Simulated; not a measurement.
# Br6N6Hf6, PBE: a self-consistent calculation at fixed positions

Program: an electronic-structure code (development build), plane waves with its own PAW datasets. The cell is a slab in vacuum. It was generated, and needn't be a real material.

## Input

Lengths are in Å, energies in eV and positions fractional. Keys for the starting density, mixing and convergence are left out.

```yaml
crystal:
  lattice:
    - [4.026055, 0.0, 0.0]
    - [0.037122, 9.158401, 0.0]
    - [0.0, 0.0, 26.63302251]
  atoms:
    - { symbol: Br, position: [0.26694, 0.323344, 0.32911748] }
    - { symbol: Br, position: [0.207497, 0.177912, 0.45347582] }
    - { symbol: Br, position: [0.158226, 0.014311, 0.57252821] }
    - { symbol: Br, position: [0.706431, 0.50938, 0.42998236] }
    - { symbol: Br, position: [0.659658, 0.366338, 0.55137839] }
    - { symbol: Br, position: [0.633424, 0.215231, 0.67088252] }
    - { symbol: "N", position: [0.217375, 0.853849, 0.40481446] }
    - { symbol: "N", position: [0.180119, 0.696986, 0.52517376] }
    - { symbol: "N", position: [0.132695, 0.550686, 0.64586178] }
    - { symbol: "N", position: [0.742821, 0.996929, 0.35194321] }
    - { symbol: "N", position: [0.716148, 0.842298, 0.47337438] }
    - { symbol: "N", position: [0.659959, 0.694363, 0.59572074] }
    - { symbol: Hf, position: [0.241743, 0.043393, 0.36002915] }
    - { symbol: Hf, position: [0.176121, 0.903225, 0.48290999] }
    - { symbol: Hf, position: [0.161087, 0.73953, 0.60510334] }
    - { symbol: Hf, position: [0.719084, 0.794882, 0.39906923] }
    - { symbol: Hf, position: [0.674218, 0.655651, 0.5153731] }
    - { symbol: Hf, position: [0.638181, 0.497874, 0.64023589] }
kpoints:
  mp_grid: { grid: [5, 2, 1], shift: [0.5, 0.5, 0.0] }
magnetization:
  spin_polarized: false
scf:
  occupations: { method: fermi_dirac }
hamiltonian:
  pseudopotentials: { kind: paw }
  xc: pbe
basis:
  ecutwfc: 420
efield:
  axis: 3
  dipole_correction: true
```

## Result

- Free energy: -113355.0531 eV per cell, -6297.5029 eV per atom (its zero depends on the PAW datasets)
- Energy extrapolated to zero smearing: -113355.0530 eV per cell
- Valence electrons: 228
- k-points at the start of the run: 5
- Spin: not polarised

Electrons near each atom are the smooth valence density's integral over a sphere (radii in Å: Br 1.40, N 1.02, Hf 1.40). The spheres may overlap, only waves up to 11 Å⁻¹ are summed, and the values aren't ionic charges.

| Atom | Electrons |
|---|---|
| Br 1 | 6.07 |
| Br 2 | 6.13 |
| Br 3 | 6.19 |
| Br 4 | 6.14 |
| Br 5 | 6.12 |
| Br 6 | 6.07 |
| N 7 | 5.13 |
| N 8 | 5.10 |
| N 9 | 5.02 |
| N 10 | 4.93 |
| N 11 | 5.24 |
| N 12 | 5.12 |
| Hf 13 | 24.17 |
| Hf 14 | 24.44 |
| Hf 15 | 24.45 |
| Hf 16 | 24.36 |
| Hf 17 | 24.47 |
| Hf 18 | 24.15 |

Long-wave Fourier components of the smooth valence density, as the integral over the cell of the density times exp(-iG·r), in electrons:

| h k l | d, Å | Re | Im |
|---|---|---|---|
| 0 0 1 | 26.633 | -182 | 0.52 |
| 0 0 2 | 13.316 | 76.0 | -0.27 |
| 0 1 0 | 9.158 | 10.3 | 71.1 |
| 0 0 3 | 8.878 | 18.8 | -1.01 |
| 0 1 1 | 8.661 | -17.3 | -117 |
| 0 1 -1 | 8.661 | -2.91 | -19.1 |
| 0 1 2 | 7.546 | 18.2 | 122 |
| 0 1 -2 | 7.546 | -0.65 | -10.6 |
| 0 0 4 | 6.658 | -51.3 | 2.88 |
| 0 1 3 | 6.374 | -11.2 | -73.1 |
| 0 1 -3 | 6.374 | -0.43 | 13.2 |
| 0 1 4 | 5.385 | 0.14 | -2.37 |
| 0 1 -4 | 5.385 | 3.68 | -1.54 |
| 0 0 5 | 5.327 | 22.6 | -4.38 |

This state isn't known to be the ground state.
